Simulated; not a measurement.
# C8Na8, PBEsol: a self-consistent calculation at fixed positions

Program: an electronic-structure code (development build), plane waves with its own PAW datasets. The cell is strained, with displaced atoms. It was generated, and needn't be a real material.

## Input

Lengths are in Å, energies in eV and positions fractional. Keys for the starting density, mixing and convergence are left out.

```yaml
crystal:
  lattice:
    - [-0.009703, 6.703813, 0.014418]
    - [6.69983, -0.009703, -0.002049]
    - [3.346989, 3.333504, -6.286595]
  atoms:
    - { symbol: C, position: [0.439675, 0.204757, 0.741524] }
    - { symbol: C, position: [0.187931, 0.303113, 0.24964] }
    - { symbol: C, position: [0.303174, 0.066507, 0.748428] }
    - { symbol: C, position: [0.061298, 0.421807, 0.263938] }
    - { symbol: C, position: [0.561343, 0.813322, 0.249307] }
    - { symbol: C, position: [0.808359, 0.68997, 0.747306] }
    - { symbol: C, position: [0.702551, 0.940136, 0.237381] }
    - { symbol: C, position: [0.939289, 0.552156, 0.752335] }
    - { symbol: Na, position: [0.256401, 0.434579, 0.494566] }
    - { symbol: Na, position: [0.448142, 0.75663, 0.988663] }
    - { symbol: Na, position: [0.757434, 0.070668, 0.498772] }
    - { symbol: Na, position: [0.058292, 0.241757, 0.999938] }
    - { symbol: Na, position: [0.753144, 0.563891, 0.494319] }
    - { symbol: Na, position: [0.563623, 0.263498, 0.999643] }
    - { symbol: Na, position: [0.253996, 0.933803, 0.494721] }
    - { symbol: Na, position: [0.941401, 0.751725, 0.000292] }
kpoints:
  mp_grid: { grid: [3, 3, 3], shift: [0.5, 0.5, 0.5] }
magnetization:
  spin_polarized: false
scf:
  occupations: { method: fermi_dirac }
  lower_state_search: "off"
hamiltonian:
  pseudopotentials: { kind: paw }
  xc: pbesol
basis:
  ecutwfc: 420
```

## Result

- Free energy: -13775.1223 eV per cell, -860.9451 eV per atom (its zero depends on the PAW datasets)
- Energy extrapolated to zero smearing: -13775.1223 eV per cell
- Valence electrons: 104
- k-points at the start of the run: 14
- Spin: not polarised

Electrons near each atom are the smooth valence density's integral over a sphere (radii in Å: C 1.06, Na 1.40). The spheres may overlap, only waves up to 11 Å⁻¹ are summed, and the values aren't ionic charges.

| Atom | Electrons |
|---|---|
| C 1 | 4.15 |
| C 2 | 4.42 |
| C 3 | 4.16 |
| C 4 | 4.42 |
| C 5 | 4.29 |
| C 6 | 4.14 |
| C 7 | 4.29 |
| C 8 | 4.13 |
| Na 9 | 8.33 |
| Na 10 | 8.29 |
| Na 11 | 8.32 |
| Na 12 | 8.35 |
| Na 13 | 8.33 |
| Na 14 | 8.32 |
| Na 15 | 8.31 |
| Na 16 | 8.30 |

Long-wave Fourier components of the smooth valence density, as its integral over the cell times exp(-iG·r), in electrons:

| h k l | d, Å | Re | Im |
|---|---|---|---|
| 0 0 1 | 6.293 | -0.26 | -0.33 |
| 1 0 0 | 5.927 | 0.45 | 0.64 |
| 0 1 1 | 5.915 | 0.27 | 0.09 |
| 0 1 0 | 5.912 | -0.05 | -1.15 |
| 1 0 1 | 5.906 | -0.06 | 0.26 |
| 1 -1 0 | 4.746 | 1.92 | 0.07 |
| 1 1 1 | 4.732 | 0.34 | -0.01 |
| 1 -1 -1 | 3.795 | -18.4 | 0.40 |
| 1 1 0 | 3.787 | -18.3 | -1.14 |
| 1 -1 1 | 3.783 | 20.2 | -0.25 |
| 1 1 2 | 3.777 | 22.6 | -0.19 |
| 1 0 -1 | 3.563 | -0.20 | 1.54 |
| 0 1 2 | 3.557 | -0.91 | -1.04 |
| 0 1 -1 | 3.555 | 1.10 | 0.99 |

This state isn't known to be the ground state.
